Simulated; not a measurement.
# V4Cl4Te4, a composed functional: a self-consistent calculation at fixed positions

Program: an electronic-structure code (development build), plane waves with its own PAW datasets. The cell is a known structure type with other elements put in, at an estimated volume. It was generated, and needn't be a real material.

## Input

Lengths are in Å, energies in eV and positions fractional. Keys for the starting density, mixing and convergence are left out.

```yaml
crystal:
  lattice:
    - [5.68071219, 0.0, 0.0]
    - [0.0, 14.04258033, 0.0]
    - [0.0, 0.0, 3.96252014]
  atoms:
    - { symbol: V, position: [0.0208, 0.3135, 0.0] }
    - { symbol: V, position: [0.9792, 0.6865, 0.0] }
    - { symbol: V, position: [0.5208, 0.1865, 0.5] }
    - { symbol: V, position: [0.4792, 0.8135, 0.5] }
    - { symbol: Cl, position: [0.2636, 0.428, 0.0] }
    - { symbol: Cl, position: [0.7364, 0.572, 0.0] }
    - { symbol: Cl, position: [0.7636, 0.072, 0.5] }
    - { symbol: Cl, position: [0.2364, 0.928, 0.5] }
    - { symbol: Te, position: [0.245, 0.1563, 0.0] }
    - { symbol: Te, position: [0.755, 0.8437, 0.0] }
    - { symbol: Te, position: [0.745, 0.3437, 0.5] }
    - { symbol: Te, position: [0.255, 0.6563, 0.5] }
kpoints:
  mp_grid: { grid: [3, 2, 5], shift: [0.0, 0.0, 0.5] }
magnetization:
  spin_polarized: false
scf:
  occupations: { method: fermi_dirac }
  lower_state_search: "off"
hamiltonian:
  pseudopotentials: { kind: paw }
  xc: { exchange: { pbe: 0.49, rpw86: 0.51 }, correlation: pbe }
basis:
  ecutwfc: 420
```

## Result

- Free energy: -44072.8133 eV per cell, -3672.7344 eV per atom (its zero depends on the PAW datasets)
- Energy extrapolated to zero smearing: -44072.4343 eV per cell
- Valence electrons: 144
- k-points at the start of the run: 12
- Spin: not polarised

Electrons near each atom are the smooth valence density's integral over a sphere (radii in Å: V 1.40, Cl 1.28, Te 1.40). The spheres may overlap, only waves up to 11 Å⁻¹ are summed, and the values aren't ionic charges.

| Atom | Electrons |
|---|---|
| V 1 | 12.37 |
| V 2 | 12.37 |
| V 3 | 12.37 |
| V 4 | 12.37 |
| Cl 5 | 6.26 |
| Cl 6 | 6.26 |
| Cl 7 | 6.26 |
| Cl 8 | 6.26 |
| Te 9 | 14.29 |
| Te 10 | 14.29 |
| Te 11 | 14.29 |
| Te 12 | 14.29 |

Long-wave Fourier components of the smooth valence density, as its integral over the cell times exp(-iG·r), in electrons:

| h k l | d, Å | Re | Im |
|---|---|---|---|
| 0 2 0 | 7.021 | -39.4 | 0.00 |
| 1 1 0 | 5.266 | -14.3 | 0.00 |
| 1 -1 0 | 5.266 | -14.3 | 0.00 |
| 1 2 0 | 4.416 | -25.2 | 0.00 |
| 1 -2 0 | 4.416 | 25.2 | 0.00 |
| 0 1 1 | 3.814 | -6.37 | 0.00 |
| 0 1 -1 | 3.814 | -6.37 | 0.00 |
| 1 3 0 | 3.612 | 33.4 | 0.00 |
| 1 -3 0 | 3.612 | 33.4 | 0.00 |
| 0 4 0 | 3.511 | -34.9 | 0.00 |
| 1 0 1 | 3.250 | 34.6 | 0.00 |
| 1 0 -1 | 3.250 | 34.6 | 0.00 |
| 1 1 1 | 3.166 | -43.5 | 0.00 |
| 1 1 -1 | 3.166 | -43.5 | 0.00 |

This state isn't known to be the ground state.
